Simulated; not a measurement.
# Ce4Ru8, PBE: a self-consistent calculation at fixed positions

Program: an electronic-structure code (development build), plane waves with its own PAW datasets. The cell is strained, with displaced atoms. It was generated, and needn't be a real material.

## Input

Lengths are in Å, energies in eV and positions fractional. Keys for the starting density, mixing and convergence are left out.

```yaml
crystal:
  lattice:
    - [-7.749063, 3.87419, 3.770154]
    - [3.929166, 0.044155, 3.835266]
    - [3.866304, 3.750716, 0.107018]
  atoms:
    - { symbol: Ce, position: [0.990507, 0.028122, 0.990371] }
    - { symbol: Ce, position: [0.493779, 0.481844, 0.500318] }
    - { symbol: Ce, position: [0.12579, 0.378693, 0.391802] }
    - { symbol: Ce, position: [0.620348, 0.867637, 0.87678] }
    - { symbol: Ru, position: [0.312794, 0.950279, 0.954042] }
    - { symbol: Ru, position: [0.832742, 0.462541, 0.44617] }
    - { symbol: Ru, position: [0.056734, 0.681947, 0.689029] }
    - { symbol: Ru, position: [0.566569, 0.165268, 0.189181] }
    - { symbol: Ru, position: [0.295456, 0.920769, 0.431502] }
    - { symbol: Ru, position: [0.804322, 0.451442, 0.908184] }
    - { symbol: Ru, position: [0.327073, 0.436732, 0.953472] }
    - { symbol: Ru, position: [0.814533, 0.923869, 0.443115] }
kpoints:
  mp_grid: { grid: [2, 4, 4], shift: [0.5, 0.0, 0.0] }
magnetization:
  spin_polarized: false
scf:
  occupations: { method: fermi_dirac }
  lower_state_search: "off"
hamiltonian:
  pseudopotentials: { kind: paw }
  xc: pbe
basis:
  ecutwfc: 420
```

## Result

- Free energy: -73334.5002 eV per cell, -6111.2084 eV per atom (its zero depends on the PAW datasets)
- Energy extrapolated to zero smearing: -73334.1717 eV per cell
- Valence electrons: 176
- k-points at the start of the run: 16
- Spin: not polarised

Electrons near each atom are the smooth valence density's integral over a sphere (radii in Å: Ce 1.40, Ru 1.40). The spheres may overlap, only waves up to 11 Å⁻¹ are summed, and the values aren't ionic charges.

| Atom | Electrons |
|---|---|
| Ce 1 | 9.51 |
| Ce 2 | 9.49 |
| Ce 3 | 9.47 |
| Ce 4 | 9.46 |
| Ru 5 | 15.23 |
| Ru 6 | 15.31 |
| Ru 7 | 15.30 |
| Ru 8 | 15.18 |
| Ru 9 | 15.23 |
| Ru 10 | 15.29 |
| Ru 11 | 15.22 |
| Ru 12 | 15.29 |

Long-wave Fourier components of the smooth valence density, as its integral over the cell times exp(-iG·r), in electrons:

| h k l | d, Å | Re | Im |
|---|---|---|---|
| 1 0 0 | 8.876 | 1.51 | 0.23 |
| 1 -1 -1 | 4.692 | -1.06 | 0.44 |
| 0 1 0 | 4.568 | -0.94 | 2.87 |
| 0 0 1 | 4.497 | -0.94 | 1.25 |
| 0 1 1 | 4.473 | -13.4 | -27.4 |
| 2 0 0 | 4.438 | -18.0 | 22.9 |
| 1 -1 0 | 4.402 | -18.1 | -21.6 |
| 1 0 -1 | 4.307 | -20.2 | -21.6 |
| 2 -1 -1 | 3.885 | -1.20 | 0.11 |
| 1 1 0 | 3.790 | -4.26 | 0.53 |
| 1 0 1 | 3.769 | -10.3 | 1.60 |
| 1 1 1 | 3.537 | 3.76 | -1.28 |
| 2 -1 0 | 3.520 | -1.29 | -0.91 |
| 2 0 -1 | 3.456 | 0.85 | -0.78 |

This state isn't known to be the ground state.
